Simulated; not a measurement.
# Mo2C3Er2, PBE: a self-consistent calculation at fixed positions

Program: an electronic-structure code (development build), plane waves with its own PAW datasets. The cell is disordered. It was generated, and needn't be a real material.

## Input

Lengths are in Å, energies in eV and positions fractional. Keys for the starting density, mixing and convergence are left out.

```yaml
crystal:
  lattice:
    - [4.789242, -0.221947, 0.315817]
    - [-0.718483, 5.553529, -0.017904]
    - [-0.190689, -0.243675, 4.294127]
  atoms:
    - { symbol: Mo, position: [0.382257, 0.41806, 0.613898] }
    - { symbol: Mo, position: [0.472924, 0.685269, 0.127309] }
    - { symbol: C, position: [0.457585, 0.906782, 0.658647] }
    - { symbol: Er, position: [0.952956, 0.779991, 0.543654] }
    - { symbol: Er, position: [0.616516, 0.191064, 0.10344] }
    - { symbol: C, position: [0.942991, 0.382429, 0.741747] }
    - { symbol: C, position: [0.025463, 0.98617, 0.056549] }
kpoints:
  mp_grid: { grid: [4, 3, 4], shift: [0.5, 0.5, 0.0] }
magnetization:
  spin_polarized: false
scf:
  occupations: { method: fermi_dirac }
  lower_state_search: "off"
hamiltonian:
  pseudopotentials: { kind: paw }
  xc: pbe
basis:
  ecutwfc: 420
```

## Result

- Free energy: -34829.1013 eV per cell, -4975.5859 eV per atom (its zero depends on the PAW datasets)
- Energy extrapolated to zero smearing: -34828.6642 eV per cell
- Valence electrons: 84
- k-points at the start of the run: 24
- Spin: not polarised

Electrons near each atom are the smooth valence density's integral over a sphere (radii in Å: Mo 1.40, C 1.06, Er 1.40). The spheres may overlap, only waves up to 11 Å⁻¹ are summed, and the values aren't ionic charges.

| Atom | Electrons |
|---|---|
| Mo 1 | 12.71 |
| Mo 2 | 12.61 |
| C 3 | 3.43 |
| Er 4 | 20.20 |
| Er 5 | 20.28 |
| C 6 | 3.47 |
| C 7 | 3.34 |

Long-wave Fourier components of the smooth valence density, as its integral over the cell times exp(-iG·r), in electrons:

| h k l | d, Å | Re | Im |
|---|---|---|---|
| 0 1 0 | 5.508 | -0.42 | 5.76 |
| 1 0 0 | 4.731 | -11.6 | 8.12 |
| 0 0 1 | 4.299 | -2.42 | -1.86 |
| 1 -1 0 | 3.941 | 1.89 | -9.59 |
| 0 1 -1 | 3.474 | 10.4 | -12.2 |
| 1 1 0 | 3.317 | 10.9 | 26.4 |
| 0 1 1 | 3.309 | 2.29 | -24.1 |
| 1 0 1 | 3.205 | -13.4 | 19.1 |
| 1 0 -1 | 3.158 | -27.4 | -5.01 |
| 1 -1 1 | 2.978 | -15.7 | 18.4 |
| 1 -1 -1 | 2.837 | -19.1 | 1.49 |
| 0 2 0 | 2.754 | -20.8 | 1.14 |
| 1 1 -1 | 2.651 | 9.99 | -3.55 |
| 1 1 1 | 2.601 | 7.25 | -17.5 |

This state isn't known to be the ground state.
